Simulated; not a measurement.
# I2Zn2O8H2, r2SCAN: a self-consistent calculation at fixed positions

Program: an electronic-structure code (development build), plane waves with its own PAW datasets. The cell is a crystal's, with a point defect. It was generated, and needn't be a real material.

## Input

Lengths are in Å, energies in eV and positions fractional. Keys for the starting density, mixing and convergence are left out.

```yaml
crystal:
  lattice:
    - [4.864916, -0.040246, -0.070474]
    - [2.480819, -5.59091, 0.079903]
    - [0.097585, 0.129694, -6.491468]
  atoms:
    - { symbol: I, position: [0.771868, 0.385617, 0.649343] }
    - { symbol: I, position: [0.185546, 0.594952, 0.147069] }
    - { symbol: Zn, position: [0.450034, 0.000563, 0.883685] }
    - { symbol: Zn, position: [0.473305, 0.002705, 0.387248] }
    - { symbol: O, position: [0.696009, 0.112952, 0.635874] }
    - { symbol: O, position: [0.81583, 0.902702, 0.158728] }
    - { symbol: O, position: [0.045848, 0.324398, 0.446708] }
    - { symbol: O, position: [0.386033, 0.68287, 0.929804] }
    - { symbol: H, position: [0.575876, 0.315222, 0.42928] }
    - { symbol: O, position: [0.902104, 0.668693, 0.930754] }
    - { symbol: O, position: [0.207435, 0.178871, 0.148195] }
    - { symbol: O, position: [0.373986, 0.832312, 0.646608] }
    - { symbol: O, position: [0.024822, 0.328488, 0.138342] }
    - { symbol: H, position: [0.350832, 0.674491, 0.632821] }
kpoints:
  mp_grid: { grid: [4, 3, 3], shift: [0.5, 0.0, 0.0] }
magnetization:
  spin_polarized: false
scf:
  occupations: { method: methfessel_paxton, width: 0.2315 }
  lower_state_search: "off"
hamiltonian:
  pseudopotentials: { kind: paw }
  xc: r2scan
total_charge: -1
basis:
  ecutwfc: 500
```

## Result

- Free energy: -26250.2197 eV per cell, -1875.0157 eV per atom (its zero depends on the PAW datasets)
- Energy extrapolated to zero smearing: -26250.2152 eV per cell
- Valence electrons: 109
- k-points at the start of the run: 18
- Spin: not polarised

Electrons near each atom are the smooth valence density's integral over a sphere (radii in Å: I 1.40, Zn 1.40, O 0.95, H 0.66). The spheres may overlap, only waves up to 11 Å⁻¹ are summed, and the values aren't ionic charges.

| Atom | Electrons |
|---|---|
| I 1 | 15.89 |
| I 2 | 15.73 |
| Zn 3 | 11.37 |
| Zn 4 | 11.30 |
| O 5 | 5.77 |
| O 6 | 5.65 |
| O 7 | 5.88 |
| O 8 | 5.74 |
| H 9 | 0.64 |
| O 10 | 5.70 |
| O 11 | 7.16 |
| O 12 | 5.84 |
| O 13 | 7.13 |
| H 14 | 0.95 |

Long-wave Fourier components of the smooth valence density, as its integral over the cell times exp(-iG·r), in electrons:

| h k l | d, Å | Re | Im |
|---|---|---|---|
| 0 0 1 | 6.485 | 6.41 | -1.15 |
| 0 1 0 | 5.567 | 1.92 | -1.90 |
| 1 1 0 | 4.486 | -16.5 | -8.41 |
| 1 0 0 | 4.427 | -5.04 | -5.42 |
| 0 1 -1 | 4.312 | -4.75 | 17.0 |
| 0 1 1 | 4.141 | -4.34 | 18.7 |
| 1 0 1 | 3.733 | -10.8 | -28.7 |
| 1 1 1 | 3.709 | 9.57 | 25.8 |
| 1 1 -1 | 3.670 | -22.2 | -0.43 |
| 1 0 -1 | 3.584 | 24.2 | -0.68 |
| 0 0 2 | 3.243 | 0.35 | -14.9 |
| 1 2 0 | 2.976 | -34.4 | 5.97 |
| 1 -1 0 | 2.925 | -35.0 | 7.31 |
| 0 1 -2 | 2.853 | 6.98 | -16.1 |

This state isn't known to be the ground state.
